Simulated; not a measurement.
# K2O4Cr2, a composed functional: a self-consistent calculation at fixed positions

Program: an electronic-structure code (development build), plane waves with its own PAW datasets. The cell is a slab in vacuum. It was generated, and needn't be a real material.

## Input

Lengths are in Å, energies in eV and positions fractional. Keys for the starting density, mixing and convergence are left out.

```yaml
crystal:
  lattice:
    - [3.139984, 0.0, 0.0]
    - [-1.611212, 2.742867, 0.0]
    - [0.0, 0.0, 20.581308]
  atoms:
    - { symbol: K, position: [0.85324, 0.126236, 0.121725] }
    - { symbol: K, position: [0.522821, 0.46177, 0.423941] }
    - { symbol: O, position: [0.219999, 0.811294, 0.022657] }
    - { symbol: O, position: [0.85169, 0.153164, 0.326505] }
    - { symbol: O, position: [0.528047, 0.460616, 0.22467] }
    - { symbol: O, position: [0.191704, 0.788748, 0.525248] }
    - { symbol: Cr, position: [0.165465, 0.804784, 0.274381] }
    - { symbol: Cr, position: [0.813633, 0.116655, 0.57574] }
kpoints:
  mp_grid: { grid: [7, 7, 1], shift: [0.5, 0.0, 0.0] }
magnetization:
  spin_polarized: false
scf:
  occupations: { method: fermi_dirac, width: 0.079 }
  lower_state_search: "off"
hamiltonian:
  pseudopotentials: { kind: paw }
  xc: { exchange: { rpw86: 0.25, rpbe: 0.75 }, correlation: lyp }
basis:
  ecutwfc: 420
```

## Result

- Free energy: -12147.9877 eV per cell, -1518.4985 eV per atom (its zero depends on the PAW datasets)
- Energy extrapolated to zero smearing: -12147.8297 eV per cell
- Valence electrons: 70
- k-points at the start of the run: 25
- Spin: not polarised

Electrons near each atom are the smooth valence density's integral over a sphere (radii in Å: K 1.40, O 0.95, Cr 1.40). The spheres may overlap, only waves up to 11 Å⁻¹ are summed, and the values aren't ionic charges.

| Atom | Electrons |
|---|---|
| K 1 | 7.92 |
| K 2 | 7.93 |
| O 3 | 5.19 |
| O 4 | 5.64 |
| O 5 | 5.64 |
| O 6 | 5.61 |
| Cr 7 | 13.48 |
| Cr 8 | 13.12 |

Long-wave Fourier components of the smooth valence density, as its integral over the cell times exp(-iG·r), in electrons:

| h k l | d, Å | Re | Im |
|---|---|---|---|
| 0 0 1 | 20.581 | -17.6 | -28.6 |
| 0 0 2 | 10.291 | 2.53 | -8.78 |
| 0 0 3 | 6.860 | 0.84 | 16.7 |
| 0 0 4 | 5.145 | 8.05 | -20.1 |
| 0 0 5 | 4.116 | 0.52 | 0.12 |
| 0 0 6 | 3.430 | -13.9 | 1.89 |
| 0 0 7 | 2.940 | 20.0 | 5.50 |
| 0 1 0 | 2.743 | 9.04 | 1.35 |
| 1 -1 0 | 2.743 | -9.19 | 1.99 |
| 0 1 1 | 2.719 | 2.66 | 5.35 |
| 0 1 -1 | 2.719 | -4.91 | 2.01 |
| 1 -1 1 | 2.719 | -5.72 | -3.31 |
| 1 -1 -1 | 2.719 | 6.40 | -3.46 |
| 1 0 0 | 2.707 | 6.59 | 1.05 |

This state isn't known to be the ground state.
